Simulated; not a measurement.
# ScSb, r2SCAN with spin-orbit coupling: a self-consistent calculation at fixed positions

Program: an electronic-structure code (development build), plane waves with its own PAW datasets. The cell matches entry 1527139 of the Crystallography Open Database, at 0.985 times its volume per atom.

## Input

Lengths are in Å, energies in eV and positions fractional. Keys for the starting density, mixing and convergence are left out.

```yaml
crystal:
  lattice:
    - [0.0, 2.91132, 2.91132]
    - [2.91132, 0.0, 2.91132]
    - [2.91132, 2.91132, 0.0]
  atoms:
    - { symbol: Sc, position: [0.5, 0.5, 0.5] }
    - { symbol: Sb, position: [0.0, 0.0, 0.0] }
kpoints:
  mp_grid: { grid: [5, 5, 5], shift: [0.0, 0.0, 0.0] }
magnetization:
  noncollinear: true
  spin_orbit: true
scf:
  occupations: { method: fermi_dirac }
hamiltonian:
  pseudopotentials: { kind: paw_fr }
  xc: r2scan
basis:
  ecutwfc: 500
```

## Result

- Free energy: -8630.4936 eV per cell, -4315.2468 eV per atom (its zero depends on the PAW datasets)
- Energy extrapolated to zero smearing: -8630.4873 eV per cell
- Valence electrons: 26
- k-points at the start of the run: 10
- Spin: spinor wavefunctions, with every site's spin moment under 0.01 μB

Electrons near each atom are the smooth valence density's integral over a sphere (radii in Å: Sc 1.40, Sb 1.40). The spheres may overlap, only waves up to 11 Å⁻¹ are summed, and the values aren't ionic charges.

| Atom | Electrons |
|---|---|
| Sc 1 | 9.46 |
| Sb 2 | 13.38 |

Long-wave Fourier components of the smooth valence density, as its integral over the cell times exp(-iG·r), in electrons:

| h k l | d, Å | Re | Im |
|---|---|---|---|
| 0 0 1 | 3.362 | 2.94 | 0.00 |
| 0 1 0 | 3.362 | 2.94 | 0.00 |
| 1 0 0 | 3.362 | 2.94 | 0.00 |
| 1 1 1 | 3.362 | 2.94 | 0.00 |
| 0 1 1 | 2.911 | 14.8 | 0.00 |
| 1 0 1 | 2.911 | 14.8 | 0.00 |
| 1 1 0 | 2.911 | 14.8 | 0.00 |
| 0 1 -1 | 2.059 | 10.2 | 0.00 |
| 1 0 -1 | 2.059 | 10.2 | 0.00 |
| 1 1 2 | 2.059 | 10.2 | 0.00 |
| 1 2 1 | 2.059 | 10.2 | 0.00 |
| 1 -1 0 | 2.059 | 10.2 | 0.00 |
| 2 1 1 | 2.059 | 10.2 | 0.00 |
| 0 1 2 | 1.756 | 1.52 | 0.00 |

This state isn't known to be the ground state.
